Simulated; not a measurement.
# Mo2Rh5, r2SCAN: a self-consistent calculation at fixed positions

Program: an electronic-structure code (development build), plane waves with its own PAW datasets. The cell is a crystal's, with a point defect. It was generated, and needn't be a real material.

## Input

Lengths are in Å, energies in eV and positions fractional. Keys for the starting density, mixing and convergence are left out.

```yaml
crystal:
  lattice:
    - [2.803131, 4.80643, 0.045787]
    - [-2.770928, 4.787837, 0.023418]
    - [0.017834, 0.031856, 4.417174]
  atoms:
    - { symbol: Mo, position: [0.340007, 0.331756, 0.251148] }
    - { symbol: Mo, position: [0.666843, 0.667768, 0.711838] }
    - { symbol: Rh, position: [0.84331, 0.840592, 0.261792] }
    - { symbol: Rh, position: [0.154919, 0.691997, 0.754714] }
    - { symbol: Rh, position: [0.316245, 0.854636, 0.2369] }
    - { symbol: Rh, position: [0.835071, 0.309311, 0.228004] }
    - { symbol: Rh, position: [0.635267, 0.166748, 0.760139] }
kpoints:
  mp_grid: { grid: [4, 4, 4], shift: [0.0, 0.5, 0.0] }
magnetization:
  spin_polarized: false
scf:
  occupations: { method: fermi_dirac }
  lower_state_search: "off"
hamiltonian:
  pseudopotentials: { kind: paw }
  xc: r2scan
basis:
  ecutwfc: 500
```

## Result

- Free energy: -42010.2959 eV per cell, -6001.4708 eV per atom (its zero depends on the PAW datasets)
- Energy extrapolated to zero smearing: -42010.1924 eV per cell
- Valence electrons: 113
- k-points at the start of the run: 32
- Spin: not polarised

Electrons near each atom are the smooth valence density's integral over a sphere (radii in Å: Mo 1.40, Rh 1.40). The spheres may overlap, only waves up to 11 Å⁻¹ are summed, and the values aren't ionic charges.

| Atom | Electrons |
|---|---|
| Mo 1 | 12.48 |
| Mo 2 | 12.42 |
| Rh 3 | 16.46 |
| Rh 4 | 16.31 |
| Rh 5 | 16.31 |
| Rh 6 | 16.30 |
| Rh 7 | 16.38 |

Long-wave Fourier components of the smooth valence density, as its integral over the cell times exp(-iG·r), in electrons:

| h k l | d, Å | Re | Im |
|---|---|---|---|
| 1 0 0 | 4.833 | -3.33 | 10.1 |
| 0 1 0 | 4.806 | 2.40 | 10.7 |
| 1 1 0 | 4.797 | 11.6 | 14.4 |
| 0 0 1 | 4.417 | 0.71 | -13.6 |
| 1 0 1 | 3.284 | -3.53 | -9.73 |
| 1 1 1 | 3.273 | -11.2 | 1.97 |
| 0 1 1 | 3.252 | -6.05 | -10.6 |
| 0 1 -1 | 3.251 | 7.58 | 3.75 |
| 1 0 -1 | 3.238 | 4.77 | 6.41 |
| 1 1 -1 | 3.226 | 17.5 | -2.36 |
| 1 -1 0 | 2.787 | -15.1 | -5.56 |
| 2 1 0 | 2.782 | 4.83 | -2.43 |
| 1 2 0 | 2.766 | 4.42 | 1.05 |
| 2 0 0 | 2.417 | -22.9 | 5.48 |

This state isn't known to be the ground state.
